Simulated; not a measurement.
# GaSnCa, HSE06: a self-consistent calculation at fixed positions

Program: an electronic-structure code (development build), plane waves with its own PAW datasets. The cell is a crystal's, with a point defect. It was generated, and needn't be a real material.

## Input

Lengths are in Å, energies in eV and positions fractional. Keys for the starting density, mixing and convergence are left out.

```yaml
crystal:
  lattice:
    - [2.299175, 3.885401, 0.001715]
    - [-2.108582, 3.775361, 0.023493]
    - [-0.02518, 0.016828, 5.250864]
  atoms:
    - { symbol: Ga, position: [0.684614, 0.640449, 0.555221] }
    - { symbol: Sn, position: [0.339022, 0.330702, 0.408295] }
    - { symbol: Ca, position: [0.014817, 0.981372, 0.967543] }
kpoints:
  mp_grid: { grid: [3, 3, 2], shift: [0, 0, 0] }
magnetization:
  spin_polarized: false
scf:
  occupations: { method: gaussian, width: 0.0215 }
hamiltonian:
  pseudopotentials: { kind: paw }
  xc: hse06
basis:
  ecutwfc: 420
```

## Result

The hybrid ran on the mesh above. Its free energy and density were then corrected to a 5×5×4 mesh, by adding the change that a PBE run showed between the two meshes.

- Free energy: -11630.6249 eV per cell, -3876.8750 eV per atom (its zero depends on the PAW datasets)
- Valence electrons: 37
- k-points at the start of the run: 10
- Spin: not polarised

Electrons near each atom are the smooth valence density's integral over a sphere (radii in Å: Ga 1.40, Sn 1.40, Ca 1.40). The spheres may overlap, only waves up to 11 Å⁻¹ are summed, and the values aren't ionic charges.

| Atom | Electrons |
|---|---|
| Ga 1 | 11.99 |
| Sn 2 | 12.33 |
| Ca 3 | 8.26 |

Long-wave Fourier components of the smooth valence density, as the integral over the cell of the density times exp(-iG·r), in electrons:

| h k l | d, Å | Re | Im |
|---|---|---|---|
| 0 0 1 | 5.251 | -12.6 | -0.81 |
| 1 0 0 | 3.902 | -2.79 | 0.43 |
| 1 1 0 | 3.827 | -2.84 | -0.38 |
| 0 1 0 | 3.737 | -4.74 | 0.14 |
| 1 0 -1 | 3.140 | 19.6 | -4.86 |
| 1 0 1 | 3.124 | 6.07 | -0.19 |
| 1 1 1 | 3.103 | 19.7 | 3.64 |
| 1 1 -1 | 3.083 | 6.06 | -0.19 |
| 0 1 1 | 3.062 | 7.80 | 1.40 |
| 0 1 -1 | 3.028 | 20.6 | -1.28 |
| 0 0 2 | 2.625 | 13.8 | 3.11 |
| 2 1 0 | 2.257 | 17.8 | -1.08 |
| 1 -1 0 | 2.202 | 17.0 | -3.19 |
| 1 0 -2 | 2.184 | -8.80 | 2.17 |

This state isn't known to be the ground state.
